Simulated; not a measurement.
# Ba2EuReO6, PBE: a self-consistent calculation at fixed positions

Program: an electronic-structure code (development build), plane waves with its own PAW datasets. The cell is disordered. It was generated, and needn't be a real material.

## Input

Lengths are in Å, energies in eV and positions fractional. Keys for the starting density, mixing and convergence are left out.

```yaml
crystal:
  lattice:
    - [5.526444, -0.195395, -0.21739]
    - [0.008525, 4.608264, -0.153608]
    - [1.223041, 0.285275, 6.067472]
  atoms:
    - { symbol: Ba, position: [0.744934, 0.387948, 0.047777] }
    - { symbol: Ba, position: [0.246995, 0.891787, 0.073082] }
    - { symbol: Eu, position: [0.069441, 0.697949, 0.598504] }
    - { symbol: Re, position: [0.52892, 0.046884, 0.465296] }
    - { symbol: O, position: [0.700673, 0.488608, 0.476708] }
    - { symbol: O, position: [0.266423, 0.336172, 0.314266] }
    - { symbol: O, position: [0.524735, 0.393809, 0.713729] }
    - { symbol: O, position: [0.222876, 0.220688, 0.684736] }
    - { symbol: O, position: [0.920939, 0.138689, 0.442081] }
    - { symbol: O, position: [0.461165, 0.601938, 0.368069] }
kpoints:
  mp_grid: { grid: [4, 4, 3], shift: [0.5, 0.5, 0.0] }
magnetization:
  spin_polarized: false
scf:
  occupations: { method: fermi_dirac }
  lower_state_search: "off"
hamiltonian:
  pseudopotentials: { kind: paw }
  xc: pbe
basis:
  ecutwfc: 420
```

## Result

- Free energy: -34919.5743 eV per cell, -3491.9574 eV per atom (its zero depends on the PAW datasets)
- Energy extrapolated to zero smearing: -34919.1327 eV per cell
- Valence electrons: 88
- k-points at the start of the run: 24
- Spin: not polarised

Electrons near each atom are the smooth valence density's integral over a sphere (radii in Å: Ba 1.40, Eu 1.40, Re 1.40, O 0.95). The spheres may overlap, only waves up to 11 Å⁻¹ are summed, and the values aren't ionic charges.

| Atom | Electrons |
|---|---|
| Ba 1 | 7.51 |
| Ba 2 | 7.50 |
| Eu 3 | 14.85 |
| Re 4 | 13.51 |
| O 5 | 5.57 |
| O 6 | 5.56 |
| O 7 | 5.52 |
| O 8 | 5.55 |
| O 9 | 5.51 |
| O 10 | 5.64 |

Long-wave Fourier components of the smooth valence density, as the integral over the cell of the density times exp(-iG·r), in electrons:

| h k l | d, Å | Re | Im |
|---|---|---|---|
| 0 0 1 | 6.118 | -30.7 | -1.40 |
| 1 0 0 | 5.462 | -6.74 | -7.21 |
| 0 1 0 | 4.608 | -4.89 | -5.62 |
| 1 0 1 | 4.437 | 5.35 | 8.03 |
| 1 0 -1 | 3.789 | -0.01 | -6.67 |
| 0 1 1 | 3.715 | -2.74 | -3.03 |
| 0 1 -1 | 3.647 | 1.74 | 2.79 |
| 1 -1 0 | 3.584 | -5.17 | -13.9 |
| 1 1 0 | 3.463 | 4.93 | 3.94 |
| 1 -1 1 | 3.219 | 12.4 | -0.56 |
| 1 1 1 | 3.173 | -2.72 | -12.3 |
| 0 0 2 | 3.059 | 12.5 | -3.99 |
| 1 -1 -1 | 2.979 | -8.31 | -0.98 |
| 1 1 -1 | 2.876 | 10.8 | -8.89 |

This state isn't known to be the ground state. Spin polarisation was switched off, and a magnetic state may lie much lower.
